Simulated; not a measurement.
# SrBi2O6, PBE: a self-consistent calculation at fixed positions

Program: an electronic-structure code (development build), plane waves with its own PAW datasets. The cell is a slab in vacuum. It was generated, and needn't be a real material.

## Input

Lengths are in Å, energies in eV and positions fractional. Keys for the starting density, mixing and convergence are left out.

```yaml
crystal:
  lattice:
    - [7.766048, 0.0, 0.0]
    - [2.040124, -5.293081, 0.0]
    - [0.0, 0.0, 15.484416]
  atoms:
    - { symbol: Sr, position: [0.225894, 0.118933, 0.125696] }
    - { symbol: Bi, position: [0.664251, 0.402016, 0.080006] }
    - { symbol: Bi, position: [0.813979, 0.840669, 0.155412] }
    - { symbol: O, position: [0.790384, 0.675185, 0.027805] }
    - { symbol: O, position: [0.923074, 0.106338, 0.077838] }
    - { symbol: O, position: [0.067557, 0.552778, 0.186063] }
    - { symbol: O, position: [0.553842, 0.180951, 0.144443] }
    - { symbol: O, position: [0.661714, 0.58188, 0.170123] }
    - { symbol: O, position: [0.386893, 0.653919, 0.050661] }
kpoints:
  mp_grid: { grid: [3, 4, 1], shift: [0.5, 0.5, 0.0] }
magnetization:
  spin_polarized: false
scf:
  occupations: { method: fermi_dirac }
  lower_state_search: "off"
hamiltonian:
  pseudopotentials: { kind: paw }
  xc: pbe
basis:
  ecutwfc: 420
```

## Result

- Free energy: -31732.4608 eV per cell, -3525.8290 eV per atom (its zero depends on the PAW datasets)
- Energy extrapolated to zero smearing: -31732.3388 eV per cell
- Valence electrons: 76
- k-points at the start of the run: 6
- Spin: not polarised

Electrons near each atom are the smooth valence density's integral over a sphere (radii in Å: Sr 1.40, Bi 1.40, O 0.95). The spheres may overlap, only waves up to 11 Å⁻¹ are summed, and the values aren't ionic charges.

| Atom | Electrons |
|---|---|
| Sr 1 | 7.93 |
| Bi 2 | 13.68 |
| Bi 3 | 12.80 |
| O 4 | 5.47 |
| O 5 | 5.58 |
| O 6 | 5.49 |
| O 7 | 5.61 |
| O 8 | 5.91 |
| O 9 | 5.42 |

Long-wave Fourier components of the smooth valence density, as its integral over the cell times exp(-iG·r), in electrons:

| h k l | d, Å | Re | Im |
|---|---|---|---|
| 0 0 1 | 15.484 | 53.3 | -46.8 |
| 0 0 2 | 7.742 | 6.94 | -56.8 |
| 1 0 0 | 7.246 | -1.33 | 23.9 |
| 1 0 1 | 6.563 | 10.9 | 16.3 |
| 1 0 -1 | 6.563 | -16.8 | 18.2 |
| 0 1 0 | 5.293 | -7.41 | 4.07 |
| 1 0 2 | 5.291 | 12.2 | 5.17 |
| 1 0 -2 | 5.291 | -21.9 | 2.00 |
| 1 1 0 | 5.272 | 1.07 | -0.84 |
| 0 0 3 | 5.162 | -22.9 | -31.5 |
| 0 1 1 | 5.008 | -3.51 | 4.25 |
| 0 1 -1 | 5.008 | -7.73 | -1.08 |
| 1 1 1 | 4.990 | 8.75 | -0.30 |
| 1 1 -1 | 4.990 | 2.15 | -7.71 |

This state isn't known to be the ground state.
